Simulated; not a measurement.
# Zn4LuAs2, r2SCAN: a self-consistent calculation at fixed positions

Program: an electronic-structure code (development build), plane waves with its own PAW datasets. The cell is a known structure type with other elements put in, then strained and with its atoms displaced. It was generated, and needn't be a real material.

## Input

Lengths are in Å, energies in eV and positions fractional. Keys for the starting density, mixing and convergence are left out.

```yaml
crystal:
  lattice:
    - [4.12408, -0.107008, -0.026191]
    - [-2.154712, 3.690767, -0.018506]
    - [-2.141255, 1.198598, 7.706017]
  atoms:
    - { symbol: Zn, position: [0.432609, 0.528966, 0.270309] }
    - { symbol: Zn, position: [0.583851, 0.397739, 0.687895] }
    - { symbol: Zn, position: [0.207459, 0.942172, 0.409999] }
    - { symbol: Zn, position: [0.917797, 0.168995, 0.600112] }
    - { symbol: Lu, position: [0.039963, 0.998038, 0.033174] }
    - { symbol: As, position: [0.187126, 0.730567, 0.805169] }
    - { symbol: As, position: [0.654264, 0.234075, 0.24825] }
kpoints:
  mp_grid: { grid: [5, 5, 3], shift: [0.5, 0.0, 0.0] }
magnetization:
  spin_polarized: false
scf:
  occupations: { method: fermi_dirac }
  lower_state_search: "off"
hamiltonian:
  pseudopotentials: { kind: paw }
  xc: r2scan
basis:
  ecutwfc: 500
```

## Result

- Free energy: -37772.5970 eV per cell, -5396.0853 eV per atom (its zero depends on the PAW datasets)
- Energy extrapolated to zero smearing: -37772.5499 eV per cell
- Valence electrons: 103
- k-points at the start of the run: 38
- Spin: not polarised

Electrons near each atom are the smooth valence density's integral over a sphere (radii in Å: Zn 1.40, Lu 1.40, As 1.40). The spheres may overlap, only waves up to 11 Å⁻¹ are summed, and the values aren't ionic charges.

| Atom | Electrons |
|---|---|
| Zn 1 | 12.06 |
| Zn 2 | 11.68 |
| Zn 3 | 11.67 |
| Zn 4 | 11.42 |
| Lu 5 | 23.01 |
| As 6 | 14.41 |
| As 7 | 14.96 |

Long-wave Fourier components of the smooth valence density, as its integral over the cell times exp(-iG·r), in electrons:

| h k l | d, Å | Re | Im |
|---|---|---|---|
| 0 0 1 | 7.702 | 3.37 | -5.81 |
| 0 0 2 | 3.851 | -11.7 | -5.54 |
| 1 -1 -1 | 3.622 | 13.4 | 4.81 |
| 0 1 0 | 3.599 | 15.2 | -8.47 |
| 1 -1 0 | 3.491 | 7.74 | -16.4 |
| 1 0 0 | 3.457 | 10.1 | -9.22 |
| 0 1 1 | 3.448 | 2.66 | 3.36 |
| 1 0 -1 | 3.375 | 12.1 | -16.0 |
| 0 1 -1 | 3.101 | 17.8 | 14.6 |
| 1 -1 -2 | 3.099 | 13.5 | 17.1 |
| 1 0 1 | 2.972 | 15.4 | 4.90 |
| 1 -1 1 | 2.868 | 10.3 | -9.76 |
| 0 1 2 | 2.832 | 12.3 | 1.73 |
| 1 0 -2 | 2.821 | 13.7 | -1.07 |

This state isn't known to be the ground state.
